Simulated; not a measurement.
# Ge2Cl6K2, a composed functional: a self-consistent calculation at fixed positions

Program: an electronic-structure code (development build), plane waves with its own PAW datasets. The cell is a known structure type with other elements put in, then strained and with its atoms displaced. It was generated, and needn't be a real material.

## Input

Lengths are in Å, energies in eV and positions fractional. Keys for the starting density, mixing and convergence are left out.

```yaml
crystal:
  lattice:
    - [7.983926, 0.026984, -0.018362]
    - [0.023447, 6.902642, -0.006108]
    - [-1.643711, -0.01041, 5.55434]
  atoms:
    - { symbol: Ge, position: [0.123031, 0.26448, 0.086084] }
    - { symbol: Ge, position: [0.852058, 0.748846, 0.914095] }
    - { symbol: Cl, position: [0.09063, 0.197657, 0.689093] }
    - { symbol: Cl, position: [0.864061, 0.733616, 0.337193] }
    - { symbol: Cl, position: [0.342466, 0.989518, 0.141515] }
    - { symbol: Cl, position: [0.697165, 0.454235, 0.789337] }
    - { symbol: Cl, position: [0.704513, 0.960065, 0.809444] }
    - { symbol: Cl, position: [0.325854, 0.488358, 0.140288] }
    - { symbol: K, position: [0.685807, 0.25434, 0.265824] }
    - { symbol: K, position: [0.304537, 0.7229, 0.718933] }
kpoints:
  mp_grid: { grid: [3, 3, 3], shift: [0.0, 0.5, 0.5] }
magnetization:
  spin_polarized: false
scf:
  occupations: { method: gaussian, width: 0.0503 }
  lower_state_search: "off"
hamiltonian:
  pseudopotentials: { kind: paw }
  xc: { exchange: rpw86, correlation: pbe }
basis:
  ecutwfc: 420
```

## Result

- Free energy: -18345.1759 eV per cell, -1834.5176 eV per atom (its zero depends on the PAW datasets)
- Energy extrapolated to zero smearing: -18345.1759 eV per cell
- Valence electrons: 88
- k-points at the start of the run: 14
- Spin: not polarised

Electrons near each atom are the smooth valence density's integral over a sphere (radii in Å: Ge 1.40, Cl 1.28, K 1.40). The spheres may overlap, only waves up to 11 Å⁻¹ are summed, and the values aren't ionic charges.

| Atom | Electrons |
|---|---|
| Ge 1 | 12.78 |
| Ge 2 | 13.43 |
| Cl 3 | 6.23 |
| Cl 4 | 6.20 |
| Cl 5 | 6.20 |
| Cl 6 | 6.23 |
| Cl 7 | 6.56 |
| Cl 8 | 6.28 |
| K 9 | 7.80 |
| K 10 | 7.81 |

Long-wave Fourier components of the smooth valence density, as its integral over the cell times exp(-iG·r), in electrons:

| h k l | d, Å | Re | Im |
|---|---|---|---|
| 1 0 0 | 7.650 | 10.6 | 3.64 |
| 0 1 0 | 6.902 | -1.38 | 0.05 |
| 0 0 1 | 5.551 | 24.3 | 2.25 |
| 1 0 -1 | 5.265 | 13.3 | -4.48 |
| 1 1 0 | 5.140 | -11.3 | -1.07 |
| 1 -1 0 | 5.110 | 12.2 | 1.92 |
| 0 1 -1 | 4.329 | 14.7 | -2.49 |
| 0 1 1 | 4.322 | -15.7 | -0.01 |
| 1 1 -1 | 4.198 | -18.0 | -2.74 |
| 1 -1 -1 | 4.175 | 15.0 | 0.24 |
| 1 0 1 | 3.984 | -0.61 | -0.09 |
| 2 0 0 | 3.825 | -22.1 | 2.22 |
| 2 0 -1 | 3.679 | -6.14 | 5.25 |
| 1 1 1 | 3.453 | -11.2 | 3.25 |

This state isn't known to be the ground state.
